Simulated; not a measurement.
# Sb4Fe2, LDA: a self-consistent calculation at fixed positions

Program: an electronic-structure code (development build), plane waves with its own PAW datasets. The cell is strained, with displaced atoms. It was generated, and needn't be a real material.

## Input

Lengths are in Å, energies in eV and positions fractional. Keys for the starting density, mixing and convergence are left out.

```yaml
crystal:
  lattice:
    - [5.921616, -0.107531, 0.104659]
    - [-0.120458, 6.538944, -0.062452]
    - [0.057407, -0.03058, 3.263249]
  atoms:
    - { symbol: Sb, position: [0.172149, 0.630042, 0.016857] }
    - { symbol: Sb, position: [0.822382, 0.38273, 0.00478] }
    - { symbol: Sb, position: [0.678119, 0.85505, 0.514143] }
    - { symbol: Sb, position: [0.299762, 0.1337, 0.491541] }
    - { symbol: Fe, position: [0.999879, 0.993817, 0.001664], spin: 4, spin_axis: [0.45638, -0.01627, 0.88963] }
    - { symbol: Fe, position: [0.498407, 0.50043, 0.494503], spin: 4, spin_axis: [0.43758, 0.00027, -0.89918] }
kpoints:
  mp_grid: { grid: [3, 3, 6], shift: [0.5, 0.0, 0.0] }
magnetization:
  noncollinear: true
  spin_orbit: false
scf:
  occupations: { method: fermi_dirac }
hamiltonian:
  pseudopotentials: { kind: paw }
  xc: lda
basis:
  ecutwfc: 420
```

## Result

- Free energy: -34182.9616 eV per cell, -5697.1603 eV per atom (its zero depends on the PAW datasets)
- Energy extrapolated to zero smearing: -34182.8817 eV per cell
- Valence electrons: 92
- k-points at the start of the run: 28
- Spin: spinor wavefunctions
- Total spin moment of the cell: about (0.0, 0.0, 0.1) μB

Electrons near each atom are the smooth valence density's integral over a sphere (radii in Å: Sb 1.40, Fe 1.40). The spheres may overlap, only waves up to 11 Å⁻¹ are summed, and the values aren't ionic charges. The spin moments are the program's own, under a smooth weight round each atom that overlaps its neighbours', so an atom can show some of a neighbour's spin and they needn't add up to the total.

| Atom | Electrons | Spin moment (x, y, z), μB |
|---|---|---|
| Sb 1 | 13.26 | 0.00, 0.00, 0.01 |
| Sb 2 | 13.24 | 0.00, 0.00, 0.01 |
| Sb 3 | 13.19 | 0.00, 0.00, -0.01 |
| Sb 4 | 13.20 | 0.00, 0.00, -0.01 |
| Fe 5 | 15.78 | 0.02, -0.01, 1.22 |
| Fe 6 | 15.77 | -0.02, 0.01, -1.12 |

Long-wave Fourier components of the smooth valence density, as its integral over the cell times exp(-iG·r), in electrons:

| h k l | d, Å | Re | Im |
|---|---|---|---|
| 0 1 0 | 6.535 | -1.89 | 1.95 |
| 1 0 0 | 5.916 | 2.09 | -0.60 |
| 1 -1 0 | 4.467 | 16.4 | -1.23 |
| 1 1 0 | 4.309 | 12.4 | -1.77 |
| 0 2 0 | 3.267 | 20.9 | 0.59 |
| 0 0 1 | 3.261 | 0.00 | -1.50 |
| 2 0 0 | 2.958 | -0.09 | -1.90 |
| 0 1 -1 | 2.939 | -0.41 | -0.78 |
| 1 -2 0 | 2.905 | 32.2 | 0.42 |
| 1 0 1 | 2.899 | 35.1 | 0.28 |
| 0 1 1 | 2.897 | -1.23 | 1.75 |
| 1 2 0 | 2.817 | -28.8 | -0.22 |
| 1 0 -1 | 2.815 | 37.6 | 1.17 |
| 2 -1 0 | 2.732 | -18.6 | -2.53 |

This state isn't known to be the ground state.
